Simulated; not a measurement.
# Nb6Tl2, LDA: a self-consistent calculation at fixed positions

Program: an electronic-structure code (development build), plane waves with its own PAW datasets. The cell is strained, with displaced atoms. It was generated, and needn't be a real material.

## Input

Lengths are in Å, energies in eV and positions fractional. Keys for the starting density, mixing and convergence are left out.

```yaml
crystal:
  lattice:
    - [5.405479, -0.006531, -0.013016]
    - [-0.006531, 5.472119, -0.164541]
    - [-0.013016, -0.164541, 5.512829]
  atoms:
    - { symbol: Nb, position: [0.252435, 0.958901, 0.555424] }
    - { symbol: Nb, position: [0.536111, 0.742876, 0.993338] }
    - { symbol: Nb, position: [0.700378, 0.987188, 0.483542] }
    - { symbol: Nb, position: [0.49431, 0.234881, 0.022824] }
    - { symbol: Nb, position: [0.052104, 0.523184, 0.748864] }
    - { symbol: Nb, position: [0.999071, 0.542012, 0.228869] }
    - { symbol: Tl, position: [0.958443, 0.982471, 0.979238] }
    - { symbol: Tl, position: [0.506365, 0.499245, 0.49431] }
kpoints:
  mp_grid: { grid: [4, 4, 3], shift: [0.0, 0.5, 0.5] }
magnetization:
  spin_polarized: false
scf:
  occupations: { method: fermi_dirac, width: 0.0866 }
  lower_state_search: "off"
hamiltonian:
  pseudopotentials: { kind: paw }
  xc: lda
basis:
  ecutwfc: 420
```

## Result

- Free energy: -48945.1609 eV per cell, -6118.1451 eV per atom (its zero depends on the PAW datasets)
- Energy extrapolated to zero smearing: -48945.0393 eV per cell
- Valence electrons: 104
- k-points at the start of the run: 24
- Spin: not polarised

Electrons near each atom are the smooth valence density's integral over a sphere (radii in Å: Nb 1.40, Tl 1.40). The spheres may overlap, only waves up to 11 Å⁻¹ are summed, and the values aren't ionic charges.

| Atom | Electrons |
|---|---|
| Nb 1 | 11.45 |
| Nb 2 | 11.41 |
| Nb 3 | 11.40 |
| Nb 4 | 11.27 |
| Nb 5 | 11.35 |
| Nb 6 | 11.29 |
| Tl 7 | 11.68 |
| Tl 8 | 11.63 |

Long-wave Fourier components of the smooth valence density, as its integral over the cell times exp(-iG·r), in electrons:

| h k l | d, Å | Re | Im |
|---|---|---|---|
| 0 0 1 | 5.505 | 1.82 | 2.55 |
| 0 1 0 | 5.465 | 0.57 | 9.01 |
| 1 0 0 | 5.405 | -4.04 | 1.30 |
| 0 1 -1 | 4.000 | 1.72 | -4.47 |
| 1 0 -1 | 3.866 | -2.26 | 1.38 |
| 1 -1 0 | 3.848 | -2.04 | -0.03 |
| 1 0 1 | 3.848 | 10.3 | 5.62 |
| 1 1 0 | 3.838 | -3.11 | 8.62 |
| 0 1 1 | 3.767 | -1.15 | 1.56 |
| 1 1 -1 | 3.218 | -5.22 | 0.97 |
| 1 -1 1 | 3.213 | 2.48 | 0.64 |
| 1 -1 -1 | 3.098 | 5.44 | 0.49 |
| 1 1 1 | 3.083 | 0.01 | 5.00 |
| 0 0 2 | 2.753 | 23.0 | -3.52 |

This state isn't known to be the ground state.
